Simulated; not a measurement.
# HoH3Er, PBE with spin-orbit coupling: a self-consistent calculation at fixed positions

Program: an electronic-structure code (development build), plane waves with its own PAW datasets. The cell is a known structure type with other elements put in, at an estimated volume. It was generated, and needn't be a real material.

## Input

Lengths are in Å, energies in eV and positions fractional. Keys for the starting density, mixing and convergence are left out.

```yaml
crystal:
  lattice:
    - [3.82417551, 0.0, 0.0]
    - [0.0, 3.82417551, 0.0]
    - [0.0, 0.0, 3.82417551]
  atoms:
    - { symbol: Ho, position: [0.0, 0.0, 0.0], spin: 4, spin_axis: [0.0, 0.0, 1.0] }
    - { symbol: H, position: [0.5, 0.0, 0.0] }
    - { symbol: H, position: [0.0, 0.5, 0.0] }
    - { symbol: H, position: [0.0, 0.0, 0.5] }
    - { symbol: Er, position: [0.5, 0.5, 0.5], spin: 3, spin_axis: [0.0, 0.0, 1.0] }
kpoints:
  mp_grid: { grid: [5, 5, 5], shift: [0.0, 0.0, 0.0] }
magnetization:
  noncollinear: true
  spin_orbit: true
scf:
  occupations: { method: fermi_dirac, width: 0.0237 }
hamiltonian:
  pseudopotentials: { kind: paw_fr }
  xc: pbe
basis:
  ecutwfc: 420
```

## Result

- Free energy: -23481.7860 eV per cell, -4696.3572 eV per atom (its zero depends on the PAW datasets)
- Energy extrapolated to zero smearing: -23481.7752 eV per cell
- Valence electrons: 46
- k-points at the start of the run: 125 (the crystal's symmetry wasn't imposed)
- Spin: spinor wavefunctions
- Total spin moment of the cell: about (0.0, 0.0, 6.2) μB

Electrons near each atom are the smooth valence density's integral over a sphere (radii in Å: Ho 1.40, H 0.66, Er 1.40). The spheres may overlap, only waves up to 11 Å⁻¹ are summed, and the values aren't ionic charges. The spin moments are the program's own, under a smooth weight round each atom that overlaps its neighbours', so an atom can show some of a neighbour's spin and they needn't add up to the total.

| Atom | Electrons | Spin moment (x, y, z), μB |
|---|---|---|
| Ho 1 | 19.42 | 0.00, 0.00, 3.48 |
| H 2 | 0.73 | 0.00, 0.00, 0.40 |
| H 3 | 0.73 | 0.00, 0.00, 0.39 |
| H 4 | 0.73 | 0.00, 0.00, 0.39 |
| Er 5 | 19.94 | -0.01, -0.02, 2.17 |

Long-wave Fourier components of the smooth valence density, as its integral over the cell times exp(-iG·r), in electrons:

| h k l | d, Å | Re | Im |
|---|---|---|---|
| 0 0 1 | 3.824 | -0.09 | 0.00 |
| 0 1 0 | 3.824 | -0.09 | 0.00 |
| 1 0 0 | 3.824 | -0.08 | 0.00 |
| 0 1 1 | 2.704 | 25.3 | 0.00 |
| 0 1 -1 | 2.704 | 25.3 | 0.00 |
| 1 0 1 | 2.704 | 25.3 | 0.00 |
| 1 0 -1 | 2.704 | 25.3 | 0.00 |
| 1 1 0 | 2.704 | 25.3 | 0.00 |
| 1 -1 0 | 2.704 | 25.3 | 0.00 |
| 1 1 1 | 2.208 | -2.62 | 0.00 |
| 1 1 -1 | 2.208 | -2.62 | 0.00 |
| 1 -1 1 | 2.208 | -2.62 | 0.00 |
| 1 -1 -1 | 2.208 | -2.62 | 0.00 |
| 0 0 2 | 1.912 | 20.0 | 0.00 |

This state isn't known to be the ground state. An open f shell has many self-consistent states, and a run often ends in a higher one.
